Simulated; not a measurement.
# C2, B3LYP: a self-consistent calculation at fixed positions

Program: an electronic-structure code (development build), plane waves with its own PAW datasets. The system is an isolated atom, molecule or cluster in a periodic box.

## Input

Lengths are in Å, energies in eV and positions fractional. Keys for the starting density, mixing and convergence are left out.

```yaml
crystal:
  lattice:
    - [11.761923, 0.0, 0.0]
    - [0.0, 11.761923, 0.0]
    - [0.0, 0.0, 11.761923]
  atoms:
    - { symbol: C, position: [0.5, 0.5, 0.44455322], spin: 2.0 }
    - { symbol: C, position: [0.5, 0.5, 0.55544678], spin: 2.0 }
kpoints:
  mp_grid: { grid: [1, 1, 1], shift: [0, 0, 0] }
magnetization:
  spin_polarized: true
scf:
  occupations: { method: gaussian, width: 0.0392 }
hamiltonian:
  pseudopotentials: { kind: paw }
  xc: b3lyp
basis:
  ecutwfc: 420
```

## Result

- Free energy: -495.7846 eV per cell, -247.8923 eV per atom (its zero depends on the PAW datasets)
- Valence electrons: 8
- Spin: collinear
- Total spin moment of the cell: about 2.0 μB

Electrons near each atom are the smooth valence density's integral over a sphere (radii in Å: C 1.06). The spheres may overlap, only waves up to 11 Å⁻¹ are summed, and the values aren't ionic charges. The spin moments are the program's own, from other spheres that don't overlap.

| Atom | Electrons | Spin moment, μB |
|---|---|---|
| C 1 | 3.73 | 0.33 |
| C 2 | 3.73 | 0.33 |

Long-wave Fourier components of the smooth valence density, as its integral over the cell times exp(-iG·r), in electrons:

| h k l | d, Å | Re | Im |
|---|---|---|---|
| 0 0 1 | 11.762 | -7.19 | 0.00 |
| 0 1 0 | 11.762 | -7.70 | 0.00 |
| 1 0 0 | 11.762 | -7.64 | 0.00 |
| 0 1 1 | 8.317 | 6.92 | 0.00 |
| 0 1 -1 | 8.317 | 6.92 | 0.00 |
| 1 0 1 | 8.317 | 6.87 | 0.00 |
| 1 0 -1 | 8.317 | 6.87 | 0.00 |
| 1 1 0 | 8.317 | 7.35 | 0.00 |
| 1 -1 0 | 8.317 | 7.36 | 0.00 |
| 1 1 1 | 6.791 | -6.61 | 0.00 |
| 1 1 -1 | 6.791 | -6.61 | 0.00 |
| 1 -1 1 | 6.791 | -6.62 | 0.00 |
| 1 -1 -1 | 6.791 | -6.62 | 0.00 |
| 0 0 2 | 5.881 | 5.16 | 0.00 |

This state isn't known to be the ground state.
